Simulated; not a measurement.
# PBaFe2O5, r2SCAN: a self-consistent calculation at fixed positions

Program: an electronic-structure code (development build), plane waves with its own PAW datasets. The cell is a known structure type with other elements put in, at an estimated volume. It was generated, and needn't be a real material.

## Input

Lengths are in Å, energies in eV and positions fractional. Keys for the starting density, mixing and convergence are left out.

```yaml
crystal:
  lattice:
    - [3.85080584, 0.0, 0.0]
    - [0.0, 3.83646724, 0.0]
    - [0.0, 0.0, 7.41231849]
  atoms:
    - { symbol: P, position: [0.0, 0.0, 0.5] }
    - { symbol: Ba, position: [0.0, 0.0, 0.0] }
    - { symbol: Fe, position: [0.5, 0.5, 0.26414] }
    - { symbol: Fe, position: [0.5, 0.5, 0.73586] }
    - { symbol: O, position: [0.5, 0.5, 0.0] }
    - { symbol: O, position: [0.5, 0.0, 0.314] }
    - { symbol: O, position: [0.5, 0.0, 0.686] }
    - { symbol: O, position: [0.0, 0.5, 0.3125] }
    - { symbol: O, position: [0.0, 0.5, 0.6875] }
kpoints:
  mp_grid: { grid: [5, 5, 3], shift: [0.0, 0.0, 0.5] }
magnetization:
  spin_polarized: false
scf:
  occupations: { method: fermi_dirac }
  lower_state_search: "off"
hamiltonian:
  pseudopotentials: { kind: paw }
  xc: r2scan
basis:
  ecutwfc: 500
```

## Result

- Free energy: -18535.0010 eV per cell, -2059.4446 eV per atom (its zero depends on the PAW datasets)
- Energy extrapolated to zero smearing: -18534.8747 eV per cell
- Valence electrons: 77
- k-points at the start of the run: 18
- Spin: not polarised

Electrons near each atom are the smooth valence density's integral over a sphere (radii in Å: P 1.39, Ba 1.40, Fe 1.40, O 0.95). The spheres may overlap, only waves up to 11 Å⁻¹ are summed, and the values aren't ionic charges.

| Atom | Electrons |
|---|---|
| P 1 | 3.78 |
| Ba 2 | 7.40 |
| Fe 3 | 16.29 |
| Fe 4 | 16.29 |
| O 5 | 5.71 |
| O 6 | 5.63 |
| O 7 | 5.63 |
| O 8 | 5.63 |
| O 9 | 5.63 |

Long-wave Fourier components of the smooth valence density, as its integral over the cell times exp(-iG·r), in electrons:

| h k l | d, Å | Re | Im |
|---|---|---|---|
| 0 0 1 | 7.412 | -1.70 | 0.00 |
| 1 0 0 | 3.851 | -23.2 | 0.00 |
| 0 1 0 | 3.837 | -23.2 | 0.00 |
| 0 0 2 | 3.706 | -26.7 | 0.00 |
| 1 0 1 | 3.417 | -0.47 | 0.00 |
| 1 0 -1 | 3.417 | -0.47 | 0.00 |
| 0 1 1 | 3.407 | -0.64 | 0.00 |
| 0 1 -1 | 3.407 | -0.64 | 0.00 |
| 1 1 0 | 2.718 | 12.9 | 0.00 |
| 1 -1 0 | 2.718 | 12.9 | 0.00 |
| 1 0 2 | 2.670 | 20.5 | 0.00 |
| 1 0 -2 | 2.670 | 20.5 | 0.00 |
| 0 1 2 | 2.666 | 20.7 | 0.00 |
| 0 1 -2 | 2.666 | 20.7 | 0.00 |

This state isn't known to be the ground state.
